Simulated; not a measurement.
# Fe2Nb2O8, PBE +U: a self-consistent calculation at fixed positions

Program: an electronic-structure code (development build), plane waves with its own PAW datasets. The cell matches entry 2002236 of the Crystallography Open Database, at 1.001 times its volume per atom.

## Input

Lengths are in Å, energies in eV and positions fractional. Keys for the starting density, mixing and convergence are left out.

```yaml
crystal:
  lattice:
    - [6.15556853, 1.88598057, 0.0]
    - [6.15556853, -1.88598057, 0.0]
    - [1.98677626, 0.0, -6.26310593]
  atoms:
    - { symbol: Fe, position: [0.1947, 0.1947, 0.2012], spin: 4.0 }
    - { symbol: Fe, position: [0.8053, 0.8053, 0.7988], spin: -4.0 }
    - { symbol: Nb, position: [0.1023, 0.1023, 0.7709], spin: 1.0 }
    - { symbol: Nb, position: [0.8977, 0.8977, 0.2291], spin: -1.0 }
    - { symbol: O, position: [0.262, 0.262, 0.854], spin: 0.0 }
    - { symbol: O, position: [0.738, 0.738, 0.146], spin: 0.0 }
    - { symbol: O, position: [0.362, 0.362, 0.201], spin: 0.0 }
    - { symbol: O, position: [0.638, 0.638, 0.799], spin: 0.0 }
    - { symbol: O, position: [0.058, 0.058, 0.131], spin: 0.0 }
    - { symbol: O, position: [0.942, 0.942, 0.869], spin: 0.0 }
    - { symbol: O, position: [0.135, 0.135, 0.489], spin: 0.0 }
    - { symbol: O, position: [0.865, 0.865, 0.511], spin: 0.0 }
kpoints:
  mp_grid: { grid: [5, 5, 3], shift: [0.5, 0.5, 0.0] }
magnetization:
  spin_polarized: true
scf:
  occupations: { method: methfessel_paxton, width: 0.0133 }
hamiltonian:
  pseudopotentials: { kind: paw }
  xc: pbe
  hubbard:
    projectors: atomic
    sites:
      - { species: Fe, l: d, u_eff: 4.41 }
      - { species: Nb, l: d, u_eff: 2.49 }
basis:
  ecutwfc: 420
```

## Result

- Free energy: -22598.8800 eV per cell, -1883.2400 eV per atom (its zero depends on the PAW datasets)
- Energy extrapolated to zero smearing: -22598.8800 eV per cell
- Valence electrons: 106
- k-points at the start of the run: 24
- Spin: collinear
- Total spin moment of the cell: about 0.0 μB

Electrons near each atom are the smooth valence density's integral over a sphere (radii in Å: Fe 1.40, Nb 1.40, O 0.95). The spheres may overlap, only waves up to 11 Å⁻¹ are summed, and the values aren't ionic charges. The spin moments are the program's own, from other spheres that don't overlap.

| Atom | Electrons | Spin moment, μB |
|---|---|---|
| Fe 1 | 16.29 | 3.71 |
| Fe 2 | 16.29 | -3.71 |
| Nb 3 | 12.37 | 0.00 |
| Nb 4 | 12.37 | 0.00 |
| O 5 | 5.76 | -0.14 |
| O 6 | 5.76 | 0.14 |
| O 7 | 5.83 | 0.06 |
| O 8 | 5.83 | -0.06 |
| O 9 | 5.82 | 0.08 |
| O 10 | 5.82 | -0.08 |
| O 11 | 5.85 | 0.07 |
| O 12 | 5.85 | -0.07 |

Long-wave Fourier components of the smooth valence density, as its integral over the cell times exp(-iG·r), in electrons:

| h k l | d, Å | Re | Im |
|---|---|---|---|
| 0 0 1 | 6.263 | 18.2 | 0.00 |
| 1 1 0 | 5.867 | -21.9 | 0.00 |
| 1 1 1 | 5.124 | -1.00 | 0.00 |
| 1 1 -1 | 3.753 | -8.32 | 0.00 |
| 1 0 0 | 3.591 | 29.4 | 0.00 |
| 0 1 0 | 3.591 | 29.4 | 0.00 |
| 1 0 1 | 3.248 | -13.2 | 0.00 |
| 0 1 1 | 3.248 | -13.2 | 0.00 |
| 1 1 2 | 3.193 | 6.62 | 0.00 |
| 0 0 2 | 3.132 | -33.4 | 0.00 |
| 2 2 1 | 3.032 | 33.0 | 0.00 |
| 0 1 -1 | 2.998 | 15.5 | 0.00 |
| 1 0 -1 | 2.998 | 15.5 | 0.00 |
| 2 2 0 | 2.934 | -14.5 | 0.00 |

This state isn't known to be the ground state.
